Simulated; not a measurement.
# Pd5ZnSe, B3LYP5: a self-consistent calculation at fixed positions

Program: an electronic-structure code (development build), plane waves with its own PAW datasets. The cell is strained, with displaced atoms. It was generated, and needn't be a real material.

## Input

Lengths are in Å, energies in eV and positions fractional. Keys for the starting density, mixing and convergence are left out.

```yaml
crystal:
  lattice:
    - [3.875623, 0.003639, 0.008668]
    - [0.003639, 3.866159, -0.001094]
    - [0.015224, -0.001921, 6.79564]
  atoms:
    - { symbol: Pd, position: [0.485865, 0.997963, 0.731599] }
    - { symbol: Pd, position: [0.997661, 0.479753, 0.723096] }
    - { symbol: Pd, position: [0.505836, 0.973156, 0.279934] }
    - { symbol: Pd, position: [0.993666, 0.503304, 0.274772] }
    - { symbol: Pd, position: [0.020526, 0.007247, 0.997971] }
    - { symbol: Zn, position: [0.476835, 0.481056, 0.998181] }
    - { symbol: Se, position: [0.018713, 0.01456, 0.49614] }
kpoints:
  mp_grid: { grid: [3, 3, 2], shift: [0, 0, 0] }
magnetization:
  spin_polarized: false
scf:
  occupations: { method: fermi_dirac, width: 0.0128 }
hamiltonian:
  pseudopotentials: { kind: paw }
  xc: b3lyp5
basis:
  ecutwfc: 420
```

## Result

The hybrid ran on the mesh above. Its free energy and density were then corrected to a 5×5×3 mesh, by adding the change that a BLYP run showed between the two meshes.

- Free energy: -43701.5185 eV per cell, -6243.0741 eV per atom (its zero depends on the PAW datasets)
- Valence electrons: 118
- k-points at the start of the run: 10
- Spin: not polarised

Electrons near each atom are the smooth valence density's integral over a sphere (radii in Å: Pd 1.40, Zn 1.40, Se 1.40). The spheres may overlap, only waves up to 11 Å⁻¹ are summed, and the values aren't ionic charges.

| Atom | Electrons |
|---|---|
| Pd 1 | 17.62 |
| Pd 2 | 17.62 |
| Pd 3 | 17.61 |
| Pd 4 | 17.62 |
| Pd 5 | 17.56 |
| Zn 6 | 11.49 |
| Se 7 | 15.67 |

Long-wave Fourier components of the smooth valence density, as its integral over the cell times exp(-iG·r), in electrons:

| h k l | d, Å | Re | Im |
|---|---|---|---|
| 0 0 1 | 6.796 | 2.64 | 0.13 |
| 1 0 0 | 3.876 | 16.5 | -4.60 |
| 0 1 0 | 3.866 | 16.5 | -1.88 |
| 0 0 2 | 3.398 | -15.1 | 2.54 |
| 1 0 1 | 3.373 | -6.11 | -1.99 |
| 0 1 -1 | 3.361 | -11.2 | -1.00 |
| 1 0 -1 | 3.360 | -9.90 | -1.32 |
| 0 1 1 | 3.360 | -3.63 | -0.55 |
| 1 1 0 | 2.740 | -14.7 | -6.17 |
| 1 -1 0 | 2.735 | -13.9 | 0.99 |
| 1 0 2 | 2.561 | 11.8 | -4.67 |
| 0 1 -2 | 2.553 | 13.1 | -5.06 |
| 0 1 2 | 2.551 | 11.1 | -0.80 |
| 1 0 -2 | 2.549 | 12.4 | -2.40 |

This state isn't known to be the ground state.
